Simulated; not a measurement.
# Th2Si2O8, a composed functional: a self-consistent calculation at fixed positions

Program: an electronic-structure code (development build), plane waves with its own PAW datasets. The cell is strained, with displaced atoms. It was generated, and needn't be a real material.

## Input

Lengths are in Å, energies in eV and positions fractional. Keys for the starting density, mixing and convergence are left out.

```yaml
crystal:
  lattice:
    - [-3.421204, 3.665083, 3.303431]
    - [3.425056, -3.464199, 3.081019]
    - [3.335565, 3.37856, -3.076671]
  atoms:
    - { symbol: Th, position: [0.998826, 0.004885, 0.017162] }
    - { symbol: Th, position: [0.724101, 0.251721, 0.505063] }
    - { symbol: Si, position: [0.488167, 0.496188, 0.98169] }
    - { symbol: Si, position: [0.251507, 0.740883, 0.523259] }
    - { symbol: O, position: [0.539712, 0.362038, 0.177041] }
    - { symbol: O, position: [0.09525, 0.433596, 0.361978] }
    - { symbol: O, position: [0.180953, 0.316596, 0.80187] }
    - { symbol: O, position: [0.060199, 0.74091, 0.640333] }
    - { symbol: O, position: [0.260194, 0.908056, 0.327186] }
    - { symbol: O, position: [0.632311, 0.455277, 0.807421] }
    - { symbol: O, position: [0.560937, 0.897042, 0.600515] }
    - { symbol: O, position: [0.628782, 0.822914, 0.150159] }
kpoints:
  mp_grid: { grid: [4, 4, 4], shift: [0.0, 0.0, 0.0] }
magnetization:
  spin_polarized: false
scf:
  occupations: { method: gaussian, width: 0.0476 }
  lower_state_search: "off"
hamiltonian:
  pseudopotentials: { kind: paw }
  xc: { exchange: r2scan, correlation: pbesol }
total_charge: -1
basis:
  ecutwfc: 500
```

## Result

- Free energy: -32366.5424 eV per cell, -2697.2119 eV per atom (its zero depends on the PAW datasets)
- Energy extrapolated to zero smearing: -32366.5366 eV per cell
- Valence electrons: 81
- k-points at the start of the run: 36
- Spin: not polarised

Electrons near each atom are the smooth valence density's integral over a sphere (radii in Å: Th 1.40, Si 1.40, O 0.95). The spheres may overlap, only waves up to 11 Å⁻¹ are summed, and the values aren't ionic charges.

| Atom | Electrons |
|---|---|
| Th 1 | 8.63 |
| Th 2 | 8.90 |
| Si 3 | 9.40 |
| Si 4 | 9.44 |
| O 5 | 5.99 |
| O 6 | 6.13 |
| O 7 | 6.00 |
| O 8 | 6.08 |
| O 9 | 5.96 |
| O 10 | 6.11 |
| O 11 | 6.04 |
| O 12 | 6.02 |

Long-wave Fourier components of the smooth valence density, as its integral over the cell times exp(-iG·r), in electrons:

| h k l | d, Å | Re | Im |
|---|---|---|---|
| 1 -1 0 | 4.935 | -0.94 | -1.29 |
| 1 0 0 | 4.880 | -2.31 | 0.85 |
| 0 0 1 | 4.813 | -4.72 | -0.59 |
| 0 1 0 | 4.643 | -0.23 | -1.61 |
| 1 0 -1 | 4.632 | 0.55 | -1.41 |
| 0 1 -1 | 4.580 | -0.97 | 2.18 |
| 1 -1 1 | 3.516 | 24.2 | 2.68 |
| 1 -1 -1 | 3.380 | 21.1 | -2.65 |
| 1 1 -1 | 3.187 | 5.86 | -1.08 |
| 2 -1 0 | 2.890 | -0.94 | 2.84 |
| 1 0 1 | 2.843 | -3.66 | 6.09 |
| 2 -1 -1 | 2.799 | -7.12 | -4.10 |
| 1 -2 1 | 2.764 | -2.95 | -4.23 |
| 0 1 1 | 2.759 | -0.24 | -6.64 |

This state isn't known to be the ground state.
